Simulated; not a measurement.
# Pt4Si4Yb2, PBE: a self-consistent calculation at fixed positions

Program: an electronic-structure code (development build), plane waves with its own PAW datasets. The cell is disordered. It was generated, and needn't be a real material.

## Input

Lengths are in Å, energies in eV and positions fractional. Keys for the starting density, mixing and convergence are left out.

```yaml
crystal:
  lattice:
    - [5.447426, -0.252848, 0.585538]
    - [-0.010416, 6.09693, 0.204753]
    - [-0.047753, -0.13422, 5.56697]
  atoms:
    - { symbol: Pt, position: [0.697703, 0.370809, 0.140774] }
    - { symbol: Pt, position: [0.685616, 0.62678, 0.761547] }
    - { symbol: Pt, position: [0.047567, 0.794597, 0.986542] }
    - { symbol: Pt, position: [0.277201, 0.172406, 0.060094] }
    - { symbol: Si, position: [0.651122, 0.966905, 0.094018] }
    - { symbol: Si, position: [0.602443, 0.234684, 0.692302] }
    - { symbol: Si, position: [0.368288, 0.636725, 0.211242] }
    - { symbol: Si, position: [0.390648, 0.888733, 0.649003] }
    - { symbol: Yb, position: [0.170737, 0.44489, 0.64706] }
    - { symbol: Yb, position: [0.954269, 0.976554, 0.467567] }
kpoints:
  mp_grid: { grid: [4, 3, 3], shift: [0.5, 0.5, 0.0] }
magnetization:
  spin_polarized: false
scf:
  occupations: { method: methfessel_paxton, width: 0.0806 }
  lower_state_search: "off"
hamiltonian:
  pseudopotentials: { kind: paw }
  xc: pbe
basis:
  ecutwfc: 420
```

## Result

- Free energy: -80228.3420 eV per cell, -8022.8342 eV per atom (its zero depends on the PAW datasets)
- Energy extrapolated to zero smearing: -80228.3419 eV per cell
- Valence electrons: 136
- k-points at the start of the run: 18
- Spin: not polarised

Electrons near each atom are the smooth valence density's integral over a sphere (radii in Å: Pt 1.40, Si 1.40, Yb 1.40). The spheres may overlap, only waves up to 11 Å⁻¹ are summed, and the values aren't ionic charges.

| Atom | Electrons |
|---|---|
| Pt 1 | 16.99 |
| Pt 2 | 17.20 |
| Pt 3 | 17.19 |
| Pt 4 | 17.07 |
| Si 5 | 3.53 |
| Si 6 | 3.54 |
| Si 7 | 3.34 |
| Si 8 | 3.49 |
| Yb 9 | 22.17 |
| Yb 10 | 22.22 |

Long-wave Fourier components of the smooth valence density, as its integral over the cell times exp(-iG·r), in electrons:

| h k l | d, Å | Re | Im |
|---|---|---|---|
| 0 1 0 | 6.094 | -5.62 | -1.25 |
| 0 0 1 | 5.541 | 7.54 | 12.1 |
| 1 0 0 | 5.452 | 23.4 | -3.33 |
| 1 -1 0 | 4.158 | 28.6 | -15.1 |
| 0 1 1 | 4.128 | -18.9 | -22.9 |
| 1 0 1 | 4.096 | -8.75 | 1.47 |
| 0 1 -1 | 4.071 | 10.2 | 18.9 |
| 1 1 0 | 3.974 | 5.88 | 10.6 |
| 1 0 -1 | 3.705 | -21.7 | -4.05 |
| 1 -1 1 | 3.437 | -24.8 | -32.4 |
| 1 1 1 | 3.363 | -8.23 | -32.7 |
| 1 -1 -1 | 3.224 | 6.92 | -40.4 |
| 1 1 -1 | 3.111 | -3.10 | 10.6 |
| 0 2 0 | 3.047 | 12.3 | 12.3 |

This state isn't known to be the ground state.
